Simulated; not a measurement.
# Cu2Ag2Se2, a composed functional: a self-consistent calculation at fixed positions

Program: an electronic-structure code (development build), plane waves with its own PAW datasets. The cell is strained, with displaced atoms. It was generated, and needn't be a real material.

## Input

Lengths are in Å, energies in eV and positions fractional. Keys for the starting density, mixing and convergence are left out.

```yaml
crystal:
  lattice:
    - [4.149269, -0.005644, -0.00328]
    - [-0.005596, 4.085572, -0.028959]
    - [-0.005042, -0.044897, 6.305367]
  atoms:
    - { symbol: Cu, position: [0.244579, 0.794643, 0.084622], spin: 1.0 }
    - { symbol: Cu, position: [0.788368, 0.271866, 0.891554], spin: 1.0 }
    - { symbol: Ag, position: [0.184096, 0.197983, 0.498321] }
    - { symbol: Ag, position: [0.768705, 0.789365, 0.539175] }
    - { symbol: Se, position: [0.288306, 0.236296, 0.888847] }
    - { symbol: Se, position: [0.77267, 0.717817, 0.132271] }
kpoints:
  mp_grid: { grid: [3, 3, 2], shift: [0, 0, 0] }
magnetization:
  spin_polarized: true
scf:
  occupations: { method: fermi_dirac }
hamiltonian:
  pseudopotentials: { kind: paw }
  xc: { preset: r2scan0, exx: 0.086 }
basis:
  ecutwfc: 500
```

## Result

The hybrid ran on the mesh above. Its free energy and density were then corrected to a 4×5×3 mesh, by adding the change that an r2SCAN run showed between the two meshes.

- Free energy: -39420.7493 eV per cell, -6570.1249 eV per atom (its zero depends on the PAW datasets)
- Valence electrons: 108
- k-points at the start of the run: 10
- Spin: collinear, with every site's spin moment under 0.01 μB

Electrons near each atom are the smooth valence density's integral over a sphere (radii in Å: Cu 1.40, Ag 1.40, Se 1.40). The spheres may overlap, only waves up to 11 Å⁻¹ are summed, and the values aren't ionic charges.

| Atom | Electrons |
|---|---|
| Cu 1 | 19.43 |
| Cu 2 | 19.33 |
| Ag 3 | 18.10 |
| Ag 4 | 18.08 |
| Se 5 | 15.86 |
| Se 6 | 15.66 |

Long-wave Fourier components of the smooth valence density, as the integral over the cell of the density times exp(-iG·r), in electrons:

| h k l | d, Å | Re | Im |
|---|---|---|---|
| 0 0 1 | 6.305 | 16.2 | 4.76 |
| 1 0 0 | 4.149 | 11.1 | 0.98 |
| 0 1 0 | 4.085 | 9.34 | -0.34 |
| 1 0 -1 | 3.469 | -0.29 | -2.60 |
| 1 0 1 | 3.463 | -9.49 | -3.94 |
| 0 1 -1 | 3.451 | -36.5 | 0.08 |
| 0 1 1 | 3.406 | 23.3 | -0.50 |
| 0 0 2 | 3.152 | 35.8 | -4.53 |
| 1 -1 0 | 2.915 | 16.7 | -7.41 |
| 1 1 0 | 2.907 | -14.5 | -11.8 |
| 1 -1 1 | 2.655 | -34.6 | -9.96 |
| 1 1 -1 | 2.651 | 26.9 | -2.06 |
| 1 -1 -1 | 2.637 | -26.8 | -9.54 |
| 1 1 1 | 2.629 | 24.8 | -2.52 |

This state isn't known to be the ground state.
